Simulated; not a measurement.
# Rh5Y, r2SCAN with spin-orbit coupling: a self-consistent calculation at fixed positions

Program: an electronic-structure code (development build), plane waves with its own PAW datasets. The cell is strained, with displaced atoms. It was generated, and needn't be a real material.

## Input

Lengths are in Å, energies in eV and positions fractional. Keys for the starting density, mixing and convergence are left out.

```yaml
crystal:
  lattice:
    - [5.19275, 0.035001, 0.061896]
    - [-2.566064, 4.439112, -0.029]
    - [0.051698, 0.001879, 4.275118]
  atoms:
    - { symbol: Rh, position: [0.338201, 0.654818, 0.970774] }
    - { symbol: Rh, position: [0.713345, 0.37101, 0.975586] }
    - { symbol: "Y", position: [0.03107, 0.00736, 0.997661] }
    - { symbol: Rh, position: [0.493339, 0.998686, 0.463524] }
    - { symbol: Rh, position: [0.450276, 0.468815, 0.486425] }
    - { symbol: Rh, position: [0.990265, 0.509259, 0.527322] }
kpoints:
  mp_grid: { grid: [4, 4, 4], shift: [0.0, 0.0, 0.5] }
magnetization:
  noncollinear: true
  spin_orbit: true
scf:
  occupations: { method: cold, width: 0.0157 }
hamiltonian:
  pseudopotentials: { kind: paw_fr }
  xc: r2scan
basis:
  ecutwfc: 500
```

## Result

- Free energy: -35898.3016 eV per cell, -5983.0503 eV per atom (its zero depends on the PAW datasets)
- Energy extrapolated to zero smearing: -35898.3016 eV per cell
- Valence electrons: 96
- k-points at the start of the run: 32
- Spin: spinor wavefunctions, with every site's spin moment under 0.01 μB

Electrons near each atom are the smooth valence density's integral over a sphere (radii in Å: Rh 1.40, Y 1.40). The spheres may overlap, only waves up to 11 Å⁻¹ are summed, and the values aren't ionic charges.

| Atom | Electrons |
|---|---|
| Rh 1 | 16.55 |
| Rh 2 | 16.57 |
| Y 3 | 8.85 |
| Rh 4 | 16.45 |
| Rh 5 | 16.55 |
| Rh 6 | 16.67 |

Long-wave Fourier components of the smooth valence density, as its integral over the cell times exp(-iG·r), in electrons:

| h k l | d, Å | Re | Im |
|---|---|---|---|
| 1 0 0 | 4.512 | -16.0 | -3.76 |
| 1 -1 0 | 4.460 | -19.2 | -0.57 |
| 0 1 0 | 4.456 | -22.9 | -0.70 |
| 0 0 1 | 4.274 | -5.81 | 2.70 |
| 1 0 1 | 3.136 | 7.07 | 7.44 |
| 1 -1 1 | 3.118 | 5.38 | -1.63 |
| 0 1 1 | 3.086 | 1.86 | -3.44 |
| 0 1 -1 | 3.084 | 3.27 | 7.88 |
| 1 0 -1 | 3.071 | 7.75 | -0.39 |
| 1 -1 -1 | 3.055 | 5.58 | 2.29 |
| 2 -1 0 | 2.596 | 13.6 | -10.8 |
| 1 1 0 | 2.594 | 10.9 | -1.32 |
| 1 -2 0 | 2.564 | 12.7 | 1.66 |
| 2 0 0 | 2.256 | 14.7 | 8.49 |

This state isn't known to be the ground state.
